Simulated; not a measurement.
# YTe2, PBEsol: a self-consistent calculation at fixed positions

Program: an electronic-structure code (development build), plane waves with its own PAW datasets. The cell is a crystal's, with a point defect. It was generated, and needn't be a real material.

## Input

Lengths are in Å, energies in eV and positions fractional. Keys for the starting density, mixing and convergence are left out.

```yaml
crystal:
  lattice:
    - [-5.986264, 2.977209, 2.983388]
    - [3.017192, 0.0001, 3.031407]
    - [3.003426, 2.983931, 0.013866]
  atoms:
    - { symbol: "Y", position: [0.513156, 0.604392, 0.429535] }
    - { symbol: Te, position: [0.244319, 0.728458, 0.738998] }
    - { symbol: Te, position: [0.724267, 0.302621, 0.177089] }
kpoints:
  mp_grid: { grid: [3, 5, 5], shift: [0.5, 0.0, 0.5] }
magnetization:
  spin_polarized: false
scf:
  occupations: { method: fermi_dirac }
  lower_state_search: "off"
hamiltonian:
  pseudopotentials: { kind: paw }
  xc: pbesol
basis:
  ecutwfc: 420
```

## Result

- Free energy: -17600.4618 eV per cell, -5866.8206 eV per atom (its zero depends on the PAW datasets)
- Energy extrapolated to zero smearing: -17600.4131 eV per cell
- Valence electrons: 43
- k-points at the start of the run: 38
- Spin: not polarised

Electrons near each atom are the smooth valence density's integral over a sphere (radii in Å: Y 1.40, Te 1.40). The spheres may overlap, only waves up to 11 Å⁻¹ are summed, and the values aren't ionic charges.

| Atom | Electrons |
|---|---|
| Y 1 | 9.00 |
| Te 2 | 14.08 |
| Te 3 | 14.24 |

Long-wave Fourier components of the smooth valence density, as the integral over the cell of the density times exp(-iG·r), in electrons:

| h k l | d, Å | Re | Im |
|---|---|---|---|
| 1 0 0 | 6.899 | -11.0 | 0.59 |
| 0 1 0 | 3.643 | -10.0 | 4.37 |
| 1 -1 -1 | 3.630 | -4.04 | -1.04 |
| 0 0 1 | 3.601 | -1.57 | -1.65 |
| 0 1 1 | 3.476 | -14.9 | -4.78 |
| 1 -1 0 | 3.476 | -14.7 | -0.61 |
| 1 0 -1 | 3.455 | -15.3 | 0.38 |
| 2 0 0 | 3.450 | -14.4 | -5.11 |
| 1 1 0 | 3.016 | 22.5 | -3.51 |
| 2 -1 -1 | 3.002 | 23.7 | 0.84 |
| 1 0 1 | 2.982 | 21.7 | 8.23 |
| 1 1 1 | 2.756 | -4.00 | 1.52 |
| 2 -1 0 | 2.750 | 1.79 | -0.49 |
| 2 0 -1 | 2.747 | -4.94 | 2.77 |

This state isn't known to be the ground state.
